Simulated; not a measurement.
# YbS, a composed functional: a self-consistent calculation at fixed positions

Program: an electronic-structure code (development build), plane waves with its own PAW datasets. The cell is a known structure type with other elements put in, at an estimated volume. It was generated, and needn't be a real material.

## Input

Lengths are in Å, energies in eV and positions fractional. Keys for the starting density, mixing and convergence are left out.

```yaml
crystal:
  lattice:
    - [0.0, 2.720935, 2.720935]
    - [2.720935, 0.0, 2.720935]
    - [2.720935, 2.720935, 0.0]
  atoms:
    - { symbol: Yb, position: [0.0, 0.0, 0.0], spin: 1.0 }
    - { symbol: S, position: [0.5, 0.5, 0.5], spin: 0.0 }
kpoints:
  mp_grid: { grid: [4, 4, 4], shift: [0, 0, 0] }
magnetization:
  spin_polarized: true
scf:
  occupations: { method: fermi_dirac }
hamiltonian:
  pseudopotentials: { kind: paw }
  xc:
    exchange: pbe
    correlation: pbe
    exx: { coeff: 0.246, omega: 0.178 }
basis:
  ecutwfc: 420
```

## Result

The hybrid ran on the mesh above. Its free energy and density were then corrected to a 6×6×6 mesh, by adding the change that a PBE run showed between the two meshes.

- Free energy: -14700.7509 eV per cell, -7350.3755 eV per atom (its zero depends on the PAW datasets)
- Valence electrons: 30
- k-points at the start of the run: 8
- Spin: collinear, with every site's spin moment under 0.01 μB

Electrons near each atom are the smooth valence density's integral over a sphere (radii in Å: Yb 1.40, S 1.32). The spheres may overlap, only waves up to 11 Å⁻¹ are summed, and the values aren't ionic charges.

| Atom | Electrons |
|---|---|
| Yb 1 | 22.26 |
| S 2 | 5.58 |

Long-wave Fourier components of the smooth valence density, as its integral over the cell times exp(-iG·r), in electrons:

| h k l | d, Å | Re | Im |
|---|---|---|---|
| 0 0 1 | 3.142 | 14.1 | 0.00 |
| 0 1 0 | 3.142 | 14.1 | 0.00 |
| 1 0 0 | 3.142 | 14.1 | 0.00 |
| 1 1 1 | 3.142 | 14.1 | 0.00 |
| 0 1 1 | 2.721 | 17.9 | 0.00 |
| 1 0 1 | 2.721 | 17.9 | 0.00 |
| 1 1 0 | 2.721 | 17.9 | 0.00 |
| 0 1 -1 | 1.924 | 12.1 | 0.00 |
| 1 0 -1 | 1.924 | 12.1 | 0.00 |
| 1 1 2 | 1.924 | 12.1 | 0.00 |
| 1 2 1 | 1.924 | 12.1 | 0.00 |
| 1 -1 0 | 1.924 | 12.1 | 0.00 |
| 2 1 1 | 1.924 | 12.1 | 0.00 |
| 0 1 2 | 1.641 | 9.22 | 0.00 |

This state isn't known to be the ground state.
